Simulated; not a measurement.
# Li2SnZn, HSE06: a self-consistent calculation at fixed positions

Program: an electronic-structure code (development build), plane waves with its own PAW datasets. The cell is strained, with displaced atoms. It was generated, and needn't be a real material.

## Input

Lengths are in Å, energies in eV and positions fractional. Keys for the starting density, mixing and convergence are left out.

```yaml
crystal:
  lattice:
    - [0.003865, 3.277533, 3.327333]
    - [3.226086, -0.035668, 3.366866]
    - [3.257328, 3.348308, -0.066911]
  atoms:
    - { symbol: Li, position: [0.268644, 0.245871, 0.236602] }
    - { symbol: Li, position: [0.762106, 0.740255, 0.740483] }
    - { symbol: Sn, position: [0.984089, 0.02396, 0.003379] }
    - { symbol: Zn, position: [0.492733, 0.500854, 0.505399] }
kpoints:
  mp_grid: { grid: [3, 3, 3], shift: [0, 0, 0] }
magnetization:
  spin_polarized: false
scf:
  occupations: { method: fermi_dirac }
hamiltonian:
  pseudopotentials: { kind: paw }
  xc: hse06
basis:
  ecutwfc: 420
```

## Result

The hybrid ran on the mesh above. Its free energy and density were then corrected to a 5×5×5 mesh, by adding the change that a PBE run showed between the two meshes.

- Free energy: -9757.7016 eV per cell, -2439.4254 eV per atom (its zero depends on the PAW datasets)
- Valence electrons: 32
- k-points at the start of the run: 14
- Spin: not polarised

Electrons near each atom are the smooth valence density's integral over a sphere (radii in Å: Li 1.40, Sn 1.40, Zn 1.40). The spheres may overlap, only waves up to 11 Å⁻¹ are summed, and the values aren't ionic charges.

| Atom | Electrons |
|---|---|
| Li 1 | 2.74 |
| Li 2 | 2.74 |
| Sn 3 | 12.21 |
| Zn 4 | 10.95 |

Long-wave Fourier components of the smooth valence density, as its integral over the cell times exp(-iG·r), in electrons:

| h k l | d, Å | Re | Im |
|---|---|---|---|
| 0 0 1 | 3.892 | 0.44 | 0.12 |
| 0 1 0 | 3.843 | 0.16 | -1.43 |
| 1 1 1 | 3.792 | 0.38 | -0.76 |
| 1 0 0 | 3.785 | 0.18 | 0.55 |
| 1 1 0 | 3.379 | 13.9 | 0.12 |
| 1 0 1 | 3.329 | 13.8 | 0.91 |
| 0 1 1 | 3.240 | 13.5 | -2.30 |
| 0 1 -1 | 2.410 | 17.1 | -0.72 |
| 1 0 -1 | 2.348 | 16.6 | 0.81 |
| 2 1 1 | 2.335 | 16.6 | 0.31 |
| 1 1 2 | 2.334 | 16.6 | -0.49 |
| 1 2 1 | 2.329 | 16.5 | -1.17 |
| 1 -1 0 | 2.310 | 16.3 | 1.46 |
| 1 1 -1 | 2.051 | -1.33 | -0.62 |

This state isn't known to be the ground state.
